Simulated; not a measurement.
# C4O2H10, r2SCAN: a self-consistent calculation at fixed positions

Program: an electronic-structure code (development build), plane waves with its own PAW datasets. The system is an isolated atom, molecule or cluster in a periodic box.

## Input

Lengths are in Å, energies in eV and positions fractional. Keys for the starting density, mixing and convergence are left out.

```yaml
crystal:
  lattice:
    - [12.451432, 0.0, 0.0]
    - [0.0, 13.79774, 0.0]
    - [0.0, 0.0, 12.342013]
  atoms:
    - { symbol: C, position: [0.565191533, 0.636114405, 0.535368865] }
    - { symbol: O, position: [0.525247174, 0.635347941, 0.429731015] }
    - { symbol: C, position: [0.419947525, 0.595763095, 0.434522594] }
    - { symbol: C, position: [0.426037608, 0.486320995, 0.441611756] }
    - { symbol: O, position: [0.413995668, 0.460129501, 0.551014525] }
    - { symbol: C, position: [0.4178345, 0.356440717, 0.558315991] }
    - { symbol: H, position: [0.571723752, 0.563157887, 0.564494305] }
    - { symbol: H, position: [0.643558216, 0.668890382, 0.538463281] }
    - { symbol: H, position: [0.511886669, 0.67833785, 0.587346211] }
    - { symbol: H, position: [0.375093571, 0.625840419, 0.498294986] }
    - { symbol: H, position: [0.379263107, 0.611171312, 0.359601867] }
    - { symbol: H, position: [0.505248788, 0.458767167, 0.415092846] }
    - { symbol: H, position: [0.366645389, 0.45121573, 0.393760166] }
    - { symbol: H, position: [0.499301628, 0.333580835, 0.527043287] }
    - { symbol: H, position: [0.356441784, 0.32166215, 0.511025953] }
    - { symbol: H, position: [0.412060487, 0.333906761, 0.640398133] }
kpoints:
  mp_grid: { grid: [1, 1, 1], shift: [0.0, 0.0, 0.0] }
magnetization:
  spin_polarized: true
scf:
  occupations: { method: fermi_dirac, width: 0.0348 }
hamiltonian:
  pseudopotentials: { kind: paw }
  xc: r2scan
total_charge: -1
basis:
  ecutwfc: 500
```

## Result

- Free energy: -2303.5340 eV per cell, -143.9709 eV per atom (its zero depends on the PAW datasets)
- Energy extrapolated to zero smearing: -2303.5338 eV per cell
- Valence electrons: 39
- k-points at the start of the run: 1
- Spin: collinear, with every site's spin moment under 0.01 μB

Electrons near each atom are the smooth valence density's integral over a sphere (radii in Å: C 1.06, O 0.95, H 0.66). The spheres may overlap, only waves up to 11 Å⁻¹ are summed, and the values aren't ionic charges.

| Atom | Electrons |
|---|---|
| C 1 | 4.88 |
| O 2 | 6.02 |
| C 3 | 4.89 |
| C 4 | 4.89 |
| O 5 | 5.99 |
| C 6 | 4.74 |
| H 7 | 0.92 |
| H 8 | 0.91 |
| H 9 | 0.89 |
| H 10 | 0.94 |
| H 11 | 0.91 |
| H 12 | 0.88 |
| H 13 | 0.93 |
| H 14 | 0.85 |
| H 15 | 0.91 |
| H 16 | 0.92 |

Long-wave Fourier components of the smooth valence density, as its integral over the cell times exp(-iG·r), in electrons:

| h k l | d, Å | Re | Im |
|---|---|---|---|
| 0 1 0 | 13.798 | -28.2 | 5.12 |
| 1 0 0 | 12.451 | -32.5 | -8.07 |
| 0 0 1 | 12.342 | -33.8 | -1.12 |
| 1 1 0 | 9.244 | 19.7 | 2.12 |
| 1 -1 0 | 9.244 | 28.6 | 11.9 |
| 0 1 1 | 9.199 | 28.9 | -3.14 |
| 0 1 -1 | 9.199 | 21.4 | -6.06 |
| 1 0 1 | 8.766 | 28.6 | 8.08 |
| 1 0 -1 | 8.766 | 29.4 | 5.84 |
| 1 1 1 | 7.399 | -20.3 | -4.85 |
| 1 1 -1 | 7.399 | -14.7 | 1.40 |
| 1 -1 1 | 7.399 | -21.8 | -10.1 |
| 1 -1 -1 | 7.399 | -29.5 | -11.0 |
| 0 2 0 | 6.899 | 7.61 | -6.43 |

This state isn't known to be the ground state.
